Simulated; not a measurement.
# WSr2O6Co, PBE: a self-consistent calculation at fixed positions

Program: an electronic-structure code (development build), plane waves with its own PAW datasets. The cell is strained, with displaced atoms. It was generated, and needn't be a real material.

## Input

Lengths are in Å, energies in eV and positions fractional. Keys for the starting density, mixing and convergence are left out.

```yaml
crystal:
  lattice:
    - [-0.002536, 3.965377, 3.972996]
    - [3.976876, 0.000721, 3.969739]
    - [3.979471, 3.964716, -0.001875]
  atoms:
    - { symbol: W, position: [0.98757, 0.039199, 0.960085] }
    - { symbol: Sr, position: [0.215046, 0.255887, 0.330085] }
    - { symbol: Sr, position: [0.723282, 0.757817, 0.829107] }
    - { symbol: O, position: [0.737648, 0.301655, 0.25789] }
    - { symbol: O, position: [0.166398, 0.795587, 0.254847] }
    - { symbol: O, position: [0.240896, 0.767592, 0.738876] }
    - { symbol: O, position: [0.743559, 0.262794, 0.743715] }
    - { symbol: O, position: [0.322427, 0.184756, 0.775273] }
    - { symbol: O, position: [0.801019, 0.724124, 0.257681] }
    - { symbol: Co, position: [0.521788, 0.510408, 0.498936] }
kpoints:
  mp_grid: { grid: [4, 4, 4], shift: [0.0, 0.0, 0.0] }
magnetization:
  spin_polarized: false
scf:
  occupations: { method: fermi_dirac }
  lower_state_search: "off"
hamiltonian:
  pseudopotentials: { kind: paw }
  xc: pbe
basis:
  ecutwfc: 420
```

## Result

- Free energy: -26008.3535 eV per cell, -2600.8354 eV per atom (its zero depends on the PAW datasets)
- Energy extrapolated to zero smearing: -26008.2784 eV per cell
- Valence electrons: 87
- k-points at the start of the run: 36
- Spin: not polarised

Electrons near each atom are the smooth valence density's integral over a sphere (radii in Å: W 1.40, Sr 1.40, O 0.95, Co 1.39). The spheres may overlap, only waves up to 11 Å⁻¹ are summed, and the values aren't ionic charges.

| Atom | Electrons |
|---|---|
| W 1 | 13.26 |
| Sr 2 | 8.12 |
| Sr 3 | 8.15 |
| O 4 | 5.70 |
| O 5 | 5.69 |
| O 6 | 5.71 |
| O 7 | 5.83 |
| O 8 | 5.69 |
| O 9 | 5.70 |
| Co 10 | 17.44 |

Long-wave Fourier components of the smooth valence density, as its integral over the cell times exp(-iG·r), in electrons:

| h k l | d, Å | Re | Im |
|---|---|---|---|
| 1 0 0 | 4.589 | -2.33 | 3.78 |
| 0 0 1 | 4.588 | -5.33 | 2.22 |
| 1 1 1 | 4.585 | -5.21 | 4.01 |
| 0 1 0 | 4.584 | -3.45 | -0.96 |
| 0 1 1 | 3.979 | 22.8 | 7.81 |
| 1 1 0 | 3.972 | 20.7 | -5.69 |
| 1 0 1 | 3.965 | 20.5 | -2.04 |
| 1 0 -1 | 2.813 | 16.2 | 6.83 |
| 1 2 1 | 2.809 | 18.4 | -5.95 |
| 1 1 2 | 2.809 | 15.0 | -8.97 |
| 1 -1 0 | 2.809 | 17.8 | -8.11 |
| 2 1 1 | 2.807 | 20.2 | -3.05 |
| 0 1 -1 | 2.806 | 17.6 | -3.86 |
| 1 -1 -1 | 2.399 | -2.79 | 3.25 |

This state isn't known to be the ground state.
